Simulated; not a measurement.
# ErCu, PBE0: a self-consistent calculation at fixed positions

Program: an electronic-structure code (development build), plane waves with its own PAW datasets. The cell is a known structure type with other elements put in, then strained and with its atoms displaced. It was generated, and needn't be a real material.

## Input

Lengths are in Å, energies in eV and positions fractional. Keys for the starting density, mixing and convergence are left out.

```yaml
crystal:
  lattice:
    - [3.709021, 0.0012, 0.005012]
    - [0.0012, 3.64872, -0.004031]
    - [0.005012, -0.004031, 3.673768]
  atoms:
    - { symbol: Er, position: [0.013276, 0.983365, 0.015782] }
    - { symbol: Cu, position: [0.519654, 0.488472, 0.511221] }
kpoints:
  mp_grid: { grid: [3, 3, 3], shift: [0, 0, 0] }
magnetization:
  spin_polarized: false
scf:
  occupations: { method: fermi_dirac }
hamiltonian:
  pseudopotentials: { kind: paw }
  xc: pbe0
basis:
  ecutwfc: 420
```

## Result

The hybrid ran on the mesh above. Its free energy and density were then corrected to a 5×5×5 mesh, by adding the change that a PBE run showed between the two meshes.

- Free energy: -18706.4460 eV per cell, -9353.2230 eV per atom (its zero depends on the PAW datasets)
- Valence electrons: 41
- k-points at the start of the run: 14
- Spin: not polarised

Electrons near each atom are the smooth valence density's integral over a sphere (radii in Å: Er 1.40, Cu 1.40). The spheres may overlap, only waves up to 11 Å⁻¹ are summed, and the values aren't ionic charges.

| Atom | Electrons |
|---|---|
| Er 1 | 19.97 |
| Cu 2 | 18.31 |

Long-wave Fourier components of the smooth valence density, as the integral over the cell of the density times exp(-iG·r), in electrons:

| h k l | d, Å | Re | Im |
|---|---|---|---|
| 1 0 0 | 3.709 | 0.59 | 0.59 |
| 0 0 1 | 3.674 | 0.42 | -0.50 |
| 0 1 0 | 3.649 | 0.41 | 0.56 |
| 1 0 1 | 2.614 | 26.5 | -5.05 |
| 1 0 -1 | 2.607 | 26.9 | -0.51 |
| 1 1 0 | 2.602 | 26.9 | -0.41 |
| 1 -1 0 | 2.600 | 26.4 | -5.13 |
| 0 1 -1 | 2.592 | 26.4 | 4.60 |
| 0 1 1 | 2.586 | 26.8 | 0.10 |
| 1 -1 1 | 2.126 | -0.83 | -0.01 |
| 1 1 1 | 2.124 | -0.75 | 0.58 |
| 1 1 -1 | 2.123 | -0.88 | 1.10 |
| 1 -1 -1 | 2.119 | -0.76 | 0.51 |
| 2 0 0 | 1.855 | 19.8 | -4.21 |

A later search on this cell and these settings reached a lower state, so the state above isn't the ground state. Spin polarisation was switched off, and a magnetic state may lie much lower.
